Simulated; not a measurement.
# MnAlF5Tb3InN, r2SCAN: a self-consistent calculation at fixed positions

Program: an electronic-structure code (development build), plane waves with its own PAW datasets. The cell is a stack of two films. It was generated, and needn't be a real material.

## Input

Lengths are in Å, energies in eV and positions fractional. Keys for the starting density, mixing and convergence are left out.

```yaml
crystal:
  lattice:
    - [4.975361, 0.014847, -0.002152]
    - [0.053783, -4.961261, 0.001838]
    - [-0.003736, -0.003243, 8.62145]
  atoms:
    - { symbol: Mn, position: [0.356539, 0.74486, 0.303803] }
    - { symbol: Al, position: [0.912075, 0.228709, 0.316077] }
    - { symbol: F, position: [0.11757, 0.495663, 0.313353] }
    - { symbol: F, position: [0.648691, 0.976252, 0.303824] }
    - { symbol: F, position: [0.001386, 0.152332, 0.113648] }
    - { symbol: F, position: [0.656966, 0.439841, 0.190708] }
    - { symbol: F, position: [0.382181, 0.750631, 0.044136] }
    - { symbol: Tb, position: [0.432533, 0.049435, 0.550598] }
    - { symbol: Tb, position: [0.925209, 0.511586, 0.560706] }
    - { symbol: Tb, position: [0.463559, 0.588232, 0.832652] }
    - { symbol: In, position: [0.928947, 0.045239, 0.820052] }
    - { symbol: "N", position: [0.466198, 0.584736, 0.570889] }
kpoints:
  mp_grid: { grid: [4, 4, 2], shift: [0.5, 0.5, 0.5] }
magnetization:
  spin_polarized: false
scf:
  occupations: { method: fermi_dirac }
  lower_state_search: standard
hamiltonian:
  pseudopotentials: { kind: paw }
  xc: r2scan
basis:
  ecutwfc: 500
```

## Result

- Free energy: -44348.5629 eV per cell, -3695.7136 eV per atom (its zero depends on the PAW datasets)
- Energy extrapolated to zero smearing: -44348.3393 eV per cell
- Valence electrons: 128
- k-points at the start of the run: 16
- Spin: not polarised

Electrons near each atom are the smooth valence density's integral over a sphere (radii in Å: Mn 1.40, Al 1.40, F 0.96, Tb 1.40, In 1.40, N 1.02). The spheres may overlap, only waves up to 11 Å⁻¹ are summed, and the values aren't ionic charges.

| Atom | Electrons |
|---|---|
| Mn 1 | 15.11 |
| Al 2 | 3.92 |
| F 3 | 6.94 |
| F 4 | 6.84 |
| F 5 | 6.74 |
| F 6 | 6.72 |
| F 7 | 6.76 |
| Tb 8 | 16.94 |
| Tb 9 | 17.00 |
| Tb 10 | 16.93 |
| In 11 | 11.40 |
| N 12 | 4.84 |

Long-wave Fourier components of the smooth valence density, as its integral over the cell times exp(-iG·r), in electrons:

| h k l | d, Å | Re | Im |
|---|---|---|---|
| 0 0 1 | 8.621 | -19.8 | -0.76 |
| 1 0 0 | 4.975 | -17.8 | -6.74 |
| 0 1 0 | 4.961 | -9.98 | 14.6 |
| 1 0 -1 | 4.311 | 6.73 | 0.77 |
| 0 0 2 | 4.311 | -6.73 | 0.84 |
| 1 0 1 | 4.308 | -3.39 | 1.77 |
| 0 1 1 | 4.302 | 5.76 | -0.35 |
| 0 1 -1 | 4.299 | -0.70 | 3.08 |
| 1 1 0 | 3.527 | 12.8 | -22.7 |
| 1 -1 0 | 3.499 | -17.5 | 22.5 |
| 1 1 -1 | 3.264 | 37.4 | -5.97 |
| 1 1 1 | 3.264 | 33.9 | -1.26 |
| 1 0 -2 | 3.259 | -3.96 | 4.26 |
| 1 0 2 | 3.256 | 8.38 | -9.75 |

This state isn't known to be the ground state.
